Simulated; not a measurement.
# La3Ag3Ge3, a composed functional +U: a self-consistent calculation at fixed positions

Program: an electronic-structure code (development build), plane waves with its own PAW datasets. The cell is a known structure type with other elements put in, then strained and with its atoms displaced. It was generated, and needn't be a real material.

## Input

Lengths are in Å, energies in eV and positions fractional. Keys for the starting density, mixing and convergence are left out.

```yaml
crystal:
  lattice:
    - [7.378506, 0.073248, -0.176227]
    - [-3.625819, 6.038282, -0.009144]
    - [-0.104112, -0.066346, 4.572971]
  atoms:
    - { symbol: La, position: [0.571242, 0.988446, 0.021712] }
    - { symbol: La, position: [0.411744, 0.408293, 0.993545] }
    - { symbol: La, position: [0.009356, 0.607376, 0.987107] }
    - { symbol: Ag, position: [0.360738, 0.703658, 0.485085] }
    - { symbol: Ag, position: [0.646999, 0.304903, 0.536103] }
    - { symbol: Ag, position: [0.98016, 0.998759, 0.054287] }
    - { symbol: Ge, position: [0.282783, 0.996982, 0.513039] }
    - { symbol: Ge, position: [0.769766, 0.795633, 0.551819] }
    - { symbol: Ge, position: [0.00733, 0.245504, 0.495245] }
kpoints:
  mp_grid: { grid: [3, 3, 4], shift: [0.0, 0.0, 0.0] }
magnetization:
  spin_polarized: false
scf:
  occupations: { method: fermi_dirac }
  lower_state_search: "off"
hamiltonian:
  pseudopotentials: { kind: paw }
  xc: { exchange: r2scan, correlation: pbe }
  hubbard:
    projectors: all-electron-ortho-atomic
    sites: [{ species: Ag, l: d, u_eff: 3.05 }]
basis:
  ecutwfc: 500
```

## Result

- Free energy: -54510.8659 eV per cell, -6056.7629 eV per atom (its zero depends on the PAW datasets)
- Energy extrapolated to zero smearing: -54510.7781 eV per cell
- Valence electrons: 132
- k-points at the start of the run: 19
- Spin: not polarised

Electrons near each atom are the smooth valence density's integral over a sphere (radii in Å: La 1.40, Ag 1.40, Ge 1.40). The spheres may overlap, only waves up to 11 Å⁻¹ are summed, and the values aren't ionic charges.

| Atom | Electrons |
|---|---|
| La 1 | 8.34 |
| La 2 | 8.18 |
| La 3 | 8.19 |
| Ag 4 | 18.39 |
| Ag 5 | 18.30 |
| Ag 6 | 18.26 |
| Ge 7 | 13.12 |
| Ge 8 | 12.90 |
| Ge 9 | 12.85 |

Eigenvalues of the Hubbard occupation matrices (for one spin):

- Ag 4 4d: 0.97 0.97 0.97 0.98 0.98
- Ag 5 4d: 0.97 0.97 0.98 0.98 0.98
- Ag 6 4d: 0.96 0.97 0.98 0.98 0.98

Long-wave Fourier components of the smooth valence density, as the integral over the cell of the density times exp(-iG·r), in electrons:

| h k l | d, Å | Re | Im |
|---|---|---|---|
| 1 0 0 | 6.356 | 0.93 | 0.93 |
| 1 -1 0 | 6.248 | 3.02 | 3.41 |
| 0 1 0 | 6.072 | 17.8 | 1.40 |
| 0 0 1 | 4.568 | -30.5 | 1.10 |
| 1 0 -1 | 3.811 | 22.6 | 6.61 |
| 1 -1 -1 | 3.730 | 11.3 | 1.01 |
| 0 1 -1 | 3.704 | 4.50 | 6.12 |
| 2 -1 0 | 3.686 | 27.6 | 18.8 |
| 1 -1 1 | 3.646 | 22.5 | -3.15 |
| 1 0 1 | 3.615 | 12.0 | -3.47 |
| 0 1 1 | 3.599 | 5.74 | -3.72 |
| 1 1 0 | 3.578 | 22.1 | -6.42 |
| 1 -2 0 | 3.520 | 25.6 | -5.96 |
| 2 0 0 | 3.178 | 6.70 | 9.09 |

This state isn't known to be the ground state.
